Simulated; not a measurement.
# S6Mg2Ni, PBE +U: a self-consistent calculation at fixed positions

Program: an electronic-structure code (development build), plane waves with its own PAW datasets. The cell is a known structure type with other elements put in, at an estimated volume. It was generated, and needn't be a real material.

## Input

Lengths are in Å, energies in eV and positions fractional. Keys for the starting density, mixing and convergence are left out.

```yaml
crystal:
  lattice:
    - [0.0, 3.48077656, 3.48077656]
    - [3.48077656, 0.0, 3.48077656]
    - [3.48077656, 3.48077656, 0.0]
  atoms:
    - { symbol: S, position: [0.748, 0.252, 0.252] }
    - { symbol: S, position: [0.252, 0.748, 0.252] }
    - { symbol: S, position: [0.252, 0.748, 0.748] }
    - { symbol: S, position: [0.748, 0.252, 0.748] }
    - { symbol: S, position: [0.252, 0.252, 0.748] }
    - { symbol: S, position: [0.748, 0.748, 0.252] }
    - { symbol: Mg, position: [0.25, 0.25, 0.25] }
    - { symbol: Mg, position: [0.75, 0.75, 0.75] }
    - { symbol: Ni, position: [0.0, 0.0, 0.0] }
kpoints:
  mp_grid: { grid: [5, 5, 5], shift: [0.0, 0.0, 0.0] }
magnetization:
  spin_polarized: true
scf:
  occupations: { method: fermi_dirac, width: 0.1327 }
hamiltonian:
  pseudopotentials: { kind: paw }
  xc: pbe
  hubbard:
    projectors: all-electron-ortho-atomic
    sites:
      - { species: Ni, l: d, u_eff: 5.96 }
      - { species: S, l: p, u_eff: 0.0 }
    v: [{ species: [Ni, S], l: [d, p], v: 1.5, r_cut: 2.105 }]
basis:
  ecutwfc: 420
```

## Result

- Free energy: -15068.9196 eV per cell, -1674.3244 eV per atom (its zero depends on the PAW datasets)
- Energy extrapolated to zero smearing: -15068.8203 eV per cell
- Valence electrons: 74
- k-points at the start of the run: 10
- Spin: collinear, with every site's spin moment under 0.01 μB

Electrons near each atom are the smooth valence density's integral over a sphere (radii in Å: S 1.32, Mg 1.40, Ni 1.38). The spheres may overlap, only waves up to 11 Å⁻¹ are summed, and the values aren't ionic charges.

| Atom | Electrons |
|---|---|
| S 1 | 6.88 |
| S 2 | 6.88 |
| S 3 | 6.88 |
| S 4 | 6.88 |
| S 5 | 6.88 |
| S 6 | 6.88 |
| Mg 7 | 10.05 |
| Mg 8 | 10.05 |
| Ni 9 | 23.00 |

Long-wave Fourier components of the smooth valence density, as its integral over the cell times exp(-iG·r), in electrons:

| h k l | d, Å | Re | Im |
|---|---|---|---|
| 0 0 1 | 4.019 | 15.0 | 0.00 |
| 0 1 0 | 4.019 | 15.0 | 0.00 |
| 1 0 0 | 4.019 | 15.0 | 0.00 |
| 1 1 1 | 4.019 | 15.0 | 0.00 |
| 0 1 1 | 3.481 | 5.77 | 0.00 |
| 1 0 1 | 3.481 | 5.77 | 0.00 |
| 1 1 0 | 3.481 | 5.77 | 0.00 |
| 1 2 1 | 2.461 | 21.5 | 0.00 |
| 2 1 1 | 2.461 | 21.5 | 0.00 |
| 0 1 -1 | 2.461 | 21.5 | 0.00 |
| 1 0 -1 | 2.461 | 21.5 | 0.00 |
| 1 1 2 | 2.461 | 21.5 | 0.00 |
| 1 -1 0 | 2.461 | 21.5 | 0.00 |
| 0 1 2 | 2.099 | 11.1 | 0.00 |

This state isn't known to be the ground state.
